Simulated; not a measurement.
# AgCs2Cl6, a composed functional: a self-consistent calculation at fixed positions

Program: an electronic-structure code (development build), plane waves with its own PAW datasets. The cell is a crystal's, with a point defect. It was generated, and needn't be a real material.

## Input

Lengths are in Å, energies in eV and positions fractional. Keys for the starting density, mixing and convergence are left out.

```yaml
crystal:
  lattice:
    - [0.038685, 5.514431, 5.375638]
    - [5.493679, 0.08144, 5.332883]
    - [5.471672, 5.449668, 0.103448]
  atoms:
    - { symbol: Ag, position: [0.483627, 0.499655, 0.509408] }
    - { symbol: Cs, position: [0.757587, 0.772003, 0.730214] }
    - { symbol: Cs, position: [0.268224, 0.241441, 0.252985] }
    - { symbol: Cl, position: [0.753141, 0.74272, 0.260043] }
    - { symbol: Cl, position: [0.250327, 0.262731, 0.738876] }
    - { symbol: Cl, position: [0.245569, 0.746763, 0.760611] }
    - { symbol: Cl, position: [0.775449, 0.226591, 0.25153] }
    - { symbol: Cl, position: [0.76268, 0.271725, 0.712754] }
    - { symbol: Cl, position: [0.273061, 0.756653, 0.231394] }
kpoints:
  mp_grid: { grid: [3, 3, 3], shift: [0.5, 0.5, 0.0] }
magnetization:
  spin_polarized: false
scf:
  occupations: { method: methfessel_paxton, width: 0.0326 }
  lower_state_search: "off"
hamiltonian:
  pseudopotentials: { kind: paw }
  xc:
    exchange: { pbe: { weight: 1.0, kappa: 0.467, mu: 0.2021 } }
    correlation: pbe
total_charge: 1
basis:
  ecutwfc: 420
```

## Result

- Free energy: -25293.0179 eV per cell, -2810.3353 eV per atom (its zero depends on the PAW datasets)
- Energy extrapolated to zero smearing: -25293.0171 eV per cell
- Valence electrons: 78
- k-points at the start of the run: 14
- Spin: not polarised

Electrons near each atom are the smooth valence density's integral over a sphere (radii in Å: Ag 1.40, Cs 1.40, Cl 1.28). The spheres may overlap, only waves up to 11 Å⁻¹ are summed, and the values aren't ionic charges.

| Atom | Electrons |
|---|---|
| Ag 1 | 17.67 |
| Cs 2 | 6.64 |
| Cs 3 | 6.64 |
| Cl 4 | 5.92 |
| Cl 5 | 5.98 |
| Cl 6 | 5.94 |
| Cl 7 | 5.92 |
| Cl 8 | 5.95 |
| Cl 9 | 5.95 |

Long-wave Fourier components of the smooth valence density, as its integral over the cell times exp(-iG·r), in electrons:

| h k l | d, Å | Re | Im |
|---|---|---|---|
| 1 1 1 | 6.323 | -17.2 | -0.78 |
| 1 0 0 | 6.263 | -16.4 | -1.72 |
| 0 1 0 | 6.196 | -16.2 | 0.04 |
| 0 0 1 | 6.162 | -18.9 | 0.80 |
| 0 1 1 | 5.463 | 15.2 | -0.77 |
| 1 0 1 | 5.440 | 15.3 | -0.92 |
| 1 1 0 | 5.301 | 15.0 | 1.48 |
| 1 1 2 | 3.860 | 14.2 | -1.37 |
| 1 -1 0 | 3.849 | 14.1 | 2.74 |
| 2 1 1 | 3.849 | 13.9 | 1.60 |
| 1 2 1 | 3.826 | 13.9 | -1.52 |
| 1 0 -1 | 3.783 | 13.4 | -0.98 |
| 0 1 -1 | 3.746 | 14.0 | 3.65 |
| 1 2 2 | 3.305 | -14.2 | 0.05 |

This state isn't known to be the ground state.
